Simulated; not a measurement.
# OsMg2, revPBE0: a self-consistent calculation at fixed positions

Program: an electronic-structure code (development build), plane waves with its own PAW datasets. The system is an isolated atom, molecule or cluster in a periodic box.

## Input

Lengths are in Å, energies in eV and positions fractional. Keys for the starting density, mixing and convergence are left out.

```yaml
crystal:
  lattice:
    - [15.719481, 0.0, 0.0]
    - [0.0, 15.719481, 0.0]
    - [0.0, 0.0, 15.719481]
  atoms:
    - { symbol: Os, position: [0.5, 0.5, 0.5], spin: 2 }
    - { symbol: Mg, position: [0.549345258, 0.58546844, 0.622872258] }
    - { symbol: Mg, position: [0.401309485, 0.5, 0.377127742] }
kpoints:
  mp_grid: { grid: [1, 1, 1], shift: [0, 0, 0] }
magnetization:
  spin_polarized: true
scf:
  occupations: { method: fermi_dirac }
hamiltonian:
  pseudopotentials: { kind: paw }
  xc: revpbe0
total_charge: -1
basis:
  ecutwfc: 420
```

## Result

- Free energy: -15235.5315 eV per cell, -5078.5105 eV per atom (its zero depends on the PAW datasets)
- Energy extrapolated to zero smearing: -15235.5314 eV per cell
- Valence electrons: 37
- k-points at the start of the run: 1
- Spin: collinear
- Total spin moment of the cell: about 3.0 μB

Electrons near each atom are the smooth valence density's integral over a sphere (radii in Å: Os 1.40, Mg 1.40). The spheres may overlap, only waves up to 11 Å⁻¹ are summed, and the values aren't ionic charges. The spin moments are the program's own, from other spheres that don't overlap.

| Atom | Electrons | Spin moment, μB |
|---|---|---|
| Os 1 | 14.56 | 1.70 |
| Mg 2 | 8.88 | 0.02 |
| Mg 3 | 8.88 | 0.02 |

Long-wave Fourier components of the smooth valence density, as its integral over the cell times exp(-iG·r), in electrons:

| h k l | d, Å | Re | Im |
|---|---|---|---|
| 0 0 1 | 15.720 | -30.3 | 0.00 |
| 0 1 0 | 15.720 | -34.6 | 5.18 |
| 1 0 0 | 15.720 | -33.7 | -2.79 |
| 0 1 1 | 11.115 | 25.0 | -2.60 |
| 0 1 -1 | 11.115 | 32.1 | -4.58 |
| 1 0 1 | 11.115 | 21.7 | 0.97 |
| 1 0 -1 | 11.115 | 34.1 | 2.91 |
| 1 1 0 | 11.115 | 30.0 | -1.65 |
| 1 -1 0 | 11.115 | 33.0 | 7.95 |
| 1 1 1 | 9.076 | -16.3 | 0.13 |
| 1 1 -1 | 9.076 | -34.3 | 2.19 |
| 1 -1 1 | 9.076 | -24.9 | -4.43 |
| 1 -1 -1 | 9.076 | -29.8 | -6.62 |
| 0 0 2 | 7.860 | 15.2 | 0.00 |

This state isn't known to be the ground state.
